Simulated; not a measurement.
# URu3, a composed functional: a self-consistent calculation at fixed positions

Program: an electronic-structure code (development build), plane waves with its own PAW datasets. The cell matches entry 1527902 of the Crystallography Open Database, at 1.003 times its volume per atom.

## Input

Lengths are in Å, energies in eV and positions fractional. Keys for the starting density, mixing and convergence are left out.

```yaml
crystal:
  lattice:
    - [3.980989, 0.0, 0.0]
    - [0.0, 3.980989, 0.0]
    - [0.0, 0.0, 3.980989]
  atoms:
    - { symbol: U, position: [0.0, 0.0, 0.0], spin: 2.0 }
    - { symbol: Ru, position: [0.0, 0.5, 0.5], spin: 2.0 }
    - { symbol: Ru, position: [0.5, 0.0, 0.5], spin: 2.0 }
    - { symbol: Ru, position: [0.5, 0.5, 0.0], spin: 2.0 }
kpoints:
  mp_grid: { grid: [5, 5, 5], shift: [0, 0, 0] }
magnetization:
  spin_polarized: true
scf:
  occupations: { method: fermi_dirac }
hamiltonian:
  pseudopotentials: { kind: paw }
  xc:
    exchange: hjs_pbesol
    correlation: pbesol
    exx: { coeff: 0.301, omega: 0.234 }
basis:
  ecutwfc: 420
```

## Result

- Free energy: -31480.1397 eV per cell, -7870.0349 eV per atom (its zero depends on the PAW datasets)
- Energy extrapolated to zero smearing: -31480.1127 eV per cell
- Valence electrons: 62
- k-points at the start of the run: 10
- Spin: collinear
- Total spin moment of the cell: about 0.2 μB

Electrons near each atom are the smooth valence density's integral over a sphere (radii in Å: U 1.40, Ru 1.40). The spheres may overlap, only waves up to 11 Å⁻¹ are summed, and the values aren't ionic charges. The spin moments are the program's own, from other spheres that don't overlap.

| Atom | Electrons | Spin moment, μB |
|---|---|---|
| U 1 | 11.14 | -0.30 |
| Ru 2 | 15.41 | 0.17 |
| Ru 3 | 15.41 | 0.17 |
| Ru 4 | 15.41 | 0.17 |

Long-wave Fourier components of the smooth valence density, as the integral over the cell of the density times exp(-iG·r), in electrons:

| h k l | d, Å | Re | Im |
|---|---|---|---|
| 0 0 1 | 3.981 | -3.99 | 0.00 |
| 0 1 0 | 3.981 | -3.99 | 0.00 |
| 1 0 0 | 3.981 | -3.99 | 0.00 |
| 0 1 1 | 2.815 | -4.38 | 0.00 |
| 0 1 -1 | 2.815 | -4.38 | 0.00 |
| 1 0 1 | 2.815 | -4.38 | 0.00 |
| 1 0 -1 | 2.815 | -4.38 | 0.00 |
| 1 1 0 | 2.815 | -4.38 | 0.00 |
| 1 -1 0 | 2.815 | -4.38 | 0.00 |
| 1 1 1 | 2.298 | 24.1 | 0.00 |
| 1 1 -1 | 2.298 | 24.1 | 0.00 |
| 1 -1 1 | 2.298 | 24.1 | 0.00 |
| 1 -1 -1 | 2.298 | 24.1 | 0.00 |
| 0 0 2 | 1.990 | 18.7 | 0.00 |

This state isn't known to be the ground state. An open f shell has many self-consistent states, and a run often ends in a higher one.
